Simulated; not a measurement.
# Sr2V2O6, r2SCAN: a self-consistent calculation at fixed positions

Program: an electronic-structure code (development build), plane waves with its own PAW datasets. The cell matches entry 1512117 of the Crystallography Open Database, at 1.041 times its volume per atom.

## Input

Lengths are in Å, energies in eV and positions fractional. Keys for the starting density, mixing and convergence are left out.

```yaml
crystal:
  lattice:
    - [3.89289498, 0.0, 0.0]
    - [0.0, 7.78578997, 0.0]
    - [0.0, 0.0, 3.89289498]
  atoms:
    - { symbol: Sr, position: [0.5, 0.25, 0.5] }
    - { symbol: Sr, position: [0.5, 0.75, 0.5] }
    - { symbol: V, position: [0.0, 0.0, 0.0] }
    - { symbol: V, position: [0.0, 0.5, 0.0] }
    - { symbol: O, position: [0.5, 0.0, 0.0] }
    - { symbol: O, position: [0.5, 0.5, 0.0] }
    - { symbol: O, position: [0.0, 0.25, 0.0] }
    - { symbol: O, position: [0.0, 0.75, 0.0] }
    - { symbol: O, position: [0.0, 0.0, 0.5] }
    - { symbol: O, position: [0.0, 0.5, 0.5] }
kpoints:
  mp_grid: { grid: [5, 3, 5], shift: [0.5, 0.0, 0.5] }
magnetization:
  spin_polarized: true
scf:
  occupations: { method: fermi_dirac }
hamiltonian:
  pseudopotentials: { kind: paw }
  xc: r2scan
basis:
  ecutwfc: 500
```

## Result

- Free energy: -16370.5714 eV per cell, -1637.0571 eV per atom (its zero depends on the PAW datasets)
- Energy extrapolated to zero smearing: -16370.5233 eV per cell
- Valence electrons: 82
- k-points at the start of the run: 38 (the crystal's symmetry wasn't imposed)
- Spin: collinear
- Total spin moment of the cell: about 0.0 μB

Electrons near each atom are the smooth valence density's integral over a sphere (radii in Å: Sr 1.40, V 1.40, O 0.95). The spheres may overlap, only waves up to 11 Å⁻¹ are summed, and the values aren't ionic charges. The spin moments are the program's own, from other spheres that don't overlap.

| Atom | Electrons | Spin moment, μB |
|---|---|---|
| Sr 1 | 8.04 | 0.00 |
| Sr 2 | 8.04 | 0.00 |
| V 3 | 13.20 | 0.71 |
| V 4 | 13.20 | -0.71 |
| O 5 | 5.74 | -0.05 |
| O 6 | 5.74 | 0.05 |
| O 7 | 5.75 | 0.00 |
| O 8 | 5.75 | 0.00 |
| O 9 | 5.74 | -0.05 |
| O 10 | 5.74 | 0.05 |

Long-wave Fourier components of the smooth valence density, as its integral over the cell times exp(-iG·r), in electrons:

| h k l | d, Å | Re | Im |
|---|---|---|---|
| 0 2 0 | 3.893 | 17.2 | 0.00 |
| 0 0 1 | 3.893 | 17.3 | 0.00 |
| 1 0 0 | 3.893 | 17.3 | 0.00 |
| 0 2 1 | 2.753 | 15.0 | 0.00 |
| 0 2 -1 | 2.753 | 15.0 | 0.00 |
| 1 2 0 | 2.753 | 15.0 | 0.00 |
| 1 -2 0 | 2.753 | 15.0 | 0.00 |
| 1 0 1 | 2.753 | 15.1 | 0.00 |
| 1 0 -1 | 2.753 | 15.1 | 0.00 |
| 1 2 1 | 2.248 | -14.4 | 0.00 |
| 1 2 -1 | 2.248 | -14.4 | 0.00 |
| 1 -2 1 | 2.248 | -14.4 | 0.00 |
| 1 -2 -1 | 2.248 | -14.4 | 0.00 |
| 0 4 0 | 1.946 | 32.6 | 0.00 |

This state isn't known to be the ground state.
